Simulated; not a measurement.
# Zn2Na2Sb2, r2SCAN: a self-consistent calculation at fixed positions

Program: an electronic-structure code (development build), plane waves with its own PAW datasets. The cell is disordered. It was generated, and needn't be a real material.

## Input

Lengths are in Å, energies in eV and positions fractional. Keys for the starting density, mixing and convergence are left out.

```yaml
crystal:
  lattice:
    - [5.488733, -0.791317, 0.778018]
    - [-0.593997, 4.950949, -0.288308]
    - [0.173034, -0.090719, 5.566931]
  atoms:
    - { symbol: Zn, position: [0.912617, 0.337099, 0.353026] }
    - { symbol: Zn, position: [0.475394, 0.872321, 0.424939] }
    - { symbol: Na, position: [0.262437, 0.344414, 0.694904] }
    - { symbol: Na, position: [0.142677, 0.84185, 0.067001] }
    - { symbol: Sb, position: [0.672983, 0.219063, 0.947243] }
    - { symbol: Sb, position: [0.788233, 0.73116, 0.695384] }
kpoints:
  mp_grid: { grid: [4, 4, 4], shift: [0.0, 0.5, 0.0] }
magnetization:
  spin_polarized: false
scf:
  occupations: { method: fermi_dirac }
hamiltonian:
  pseudopotentials: { kind: paw }
  xc: r2scan
basis:
  ecutwfc: 500
```

## Result

- Free energy: -22626.4130 eV per cell, -3771.0688 eV per atom (its zero depends on the PAW datasets)
- Energy extrapolated to zero smearing: -22626.3903 eV per cell
- Valence electrons: 72
- k-points at the start of the run: 32
- Spin: not polarised

Electrons near each atom are the smooth valence density's integral over a sphere (radii in Å: Zn 1.40, Na 1.40, Sb 1.40). The spheres may overlap, only waves up to 11 Å⁻¹ are summed, and the values aren't ionic charges.

| Atom | Electrons |
|---|---|
| Zn 1 | 11.09 |
| Zn 2 | 11.04 |
| Na 3 | 8.31 |
| Na 4 | 8.29 |
| Sb 5 | 13.13 |
| Sb 6 | 13.15 |

Long-wave Fourier components of the smooth valence density, as the integral over the cell of the density times exp(-iG·r), in electrons:

| h k l | d, Å | Re | Im |
|---|---|---|---|
| 0 0 1 | 5.485 | -3.71 | 6.77 |
| 1 0 0 | 5.333 | 0.07 | 12.8 |
| 0 1 0 | 4.814 | 2.59 | -1.18 |
| 1 0 1 | 4.165 | -3.26 | -2.67 |
| 1 -1 0 | 4.139 | -12.6 | -0.12 |
| 0 1 -1 | 3.680 | 6.06 | -1.89 |
| 1 -1 1 | 3.573 | -0.81 | 6.02 |
| 0 1 1 | 3.559 | 2.76 | -11.4 |
| 1 0 -1 | 3.554 | 6.92 | 4.62 |
| 1 1 0 | 3.190 | -5.59 | -3.98 |
| 1 -1 -1 | 3.087 | -7.96 | -36.1 |
| 1 1 1 | 2.848 | 5.05 | 3.74 |
| 0 0 2 | 2.742 | 1.97 | 5.17 |
| 1 1 -1 | 2.676 | 35.2 | 24.7 |

This state isn't known to be the ground state.
